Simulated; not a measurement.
# ScP, a composed functional: a self-consistent calculation at fixed positions

Program: an electronic-structure code (development build), plane waves with its own PAW datasets. The cell is a known structure type with other elements put in, then strained and with its atoms displaced. It was generated, and needn't be a real material.

## Input

Lengths are in Å, energies in eV and positions fractional. Keys for the starting density, mixing and convergence are left out.

```yaml
crystal:
  lattice:
    - [0.036433, 3.053909, 2.942627]
    - [3.009207, 0.060684, 2.918376]
    - [3.019261, 3.039712, 0.05063]
  atoms:
    - { symbol: Sc, position: [0.935527, 0.06059, 0.998029] }
    - { symbol: P, position: [0.239138, 0.237229, 0.287566] }
kpoints:
  mp_grid: { grid: [5, 5, 5], shift: [0.5, 0.0, 0.5] }
magnetization:
  spin_polarized: false
scf:
  occupations: { method: fermi_dirac }
  lower_state_search: "off"
hamiltonian:
  pseudopotentials: { kind: paw }
  xc: { exchange: r2scan, correlation: pbe }
basis:
  ecutwfc: 500
```

## Result

- Free energy: -2901.9105 eV per cell, -1450.9552 eV per atom (its zero depends on the PAW datasets)
- Energy extrapolated to zero smearing: -2901.9105 eV per cell
- Valence electrons: 16
- k-points at the start of the run: 63
- Spin: not polarised

Electrons near each atom are the smooth valence density's integral over a sphere (radii in Å: Sc 1.40, P 1.39). The spheres may overlap, only waves up to 11 Å⁻¹ are summed, and the values aren't ionic charges.

| Atom | Electrons |
|---|---|
| Sc 1 | 9.50 |
| P 2 | 4.72 |

Long-wave Fourier components of the smooth valence density, as the integral over the cell of the density times exp(-iG·r), in electrons:

| h k l | d, Å | Re | Im |
|---|---|---|---|
| 1 1 1 | 3.488 | 7.21 | 2.81 |
| 1 0 0 | 3.432 | 6.45 | 0.23 |
| 0 0 1 | 3.408 | 6.24 | -2.29 |
| 0 1 0 | 3.395 | 6.57 | -5.00 |
| 1 0 1 | 3.015 | 3.92 | 2.88 |
| 0 1 1 | 2.996 | 4.03 | -1.96 |
| 1 1 0 | 2.904 | 4.44 | -0.09 |
| 1 1 2 | 2.142 | 4.91 | 0.04 |
| 2 1 1 | 2.119 | 4.42 | 1.85 |
| 1 -1 0 | 2.109 | 3.54 | 3.10 |
| 1 2 1 | 2.094 | 4.61 | -1.51 |
| 1 0 -1 | 2.076 | 4.22 | 1.71 |
| 0 1 -1 | 2.066 | 4.34 | -1.53 |
| 2 1 2 | 1.833 | 3.14 | 1.62 |

This state isn't known to be the ground state.
